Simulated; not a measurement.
# TaF3, PBE: a self-consistent calculation at fixed positions

Program: an electronic-structure code (development build), plane waves with its own PAW datasets. The cell is a slab in vacuum. It was generated, and needn't be a real material.

## Input

Lengths are in Å, energies in eV and positions fractional. Keys for the starting density, mixing and convergence are left out.

```yaml
crystal:
  lattice:
    - [3.881057, 0.0, 0.0]
    - [0.042529, -5.448117, 0.0]
    - [0.0, 0.0, 18.32969321]
  atoms:
    - { symbol: Ta, position: [0.004031, 0.866374, 0.47533232] }
    - { symbol: F, position: [0.578, 0.867748, 0.45247797] }
    - { symbol: F, position: [0.98709, 0.647669, 0.54752203] }
    - { symbol: F, position: [0.032666, 0.170604, 0.53535514] }
kpoints:
  mp_grid: { grid: [5, 4, 1], shift: [0.0, 0.0, 0.0] }
magnetization:
  spin_polarized: false
scf:
  occupations: { method: fermi_dirac }
hamiltonian:
  pseudopotentials: { kind: paw }
  xc: pbe
basis:
  ecutwfc: 420
efield:
  axis: 3
  dipole_correction: true
```

## Result

- Free energy: -12355.2253 eV per cell, -3088.8063 eV per atom (its zero depends on the PAW datasets)
- Energy extrapolated to zero smearing: -12355.1546 eV per cell
- Valence electrons: 34
- k-points at the start of the run: 11
- Spin: not polarised

Electrons near each atom are the smooth valence density's integral over a sphere (radii in Å: Ta 1.40, F 0.96). The spheres may overlap, only waves up to 11 Å⁻¹ are summed, and the values aren't ionic charges.

| Atom | Electrons |
|---|---|
| Ta 1 | 12.26 |
| F 2 | 6.90 |
| F 3 | 6.76 |
| F 4 | 6.66 |

Long-wave Fourier components of the smooth valence density, as its integral over the cell times exp(-iG·r), in electrons:

| h k l | d, Å | Re | Im |
|---|---|---|---|
| 0 0 1 | 18.330 | -32.5 | -0.40 |
| 0 0 2 | 9.165 | 28.5 | 0.58 |
| 0 0 3 | 6.110 | -22.7 | -0.48 |
| 0 1 0 | 5.448 | 10.2 | 11.7 |
| 0 1 1 | 5.222 | -7.47 | -13.8 |
| 0 1 -1 | 5.222 | -12.2 | -8.38 |
| 0 1 2 | 4.683 | 4.49 | 14.5 |
| 0 1 -2 | 4.683 | 13.4 | 4.41 |
| 0 0 4 | 4.582 | 15.9 | 0.21 |
| 0 1 3 | 4.066 | -1.59 | -13.8 |
| 0 1 -3 | 4.066 | -13.7 | -0.39 |
| 1 0 0 | 3.881 | 14.9 | 1.78 |
| 1 0 1 | 3.797 | -13.6 | 1.66 |
| 1 0 -1 | 3.797 | -15.3 | -5.03 |

This state isn't known to be the ground state.
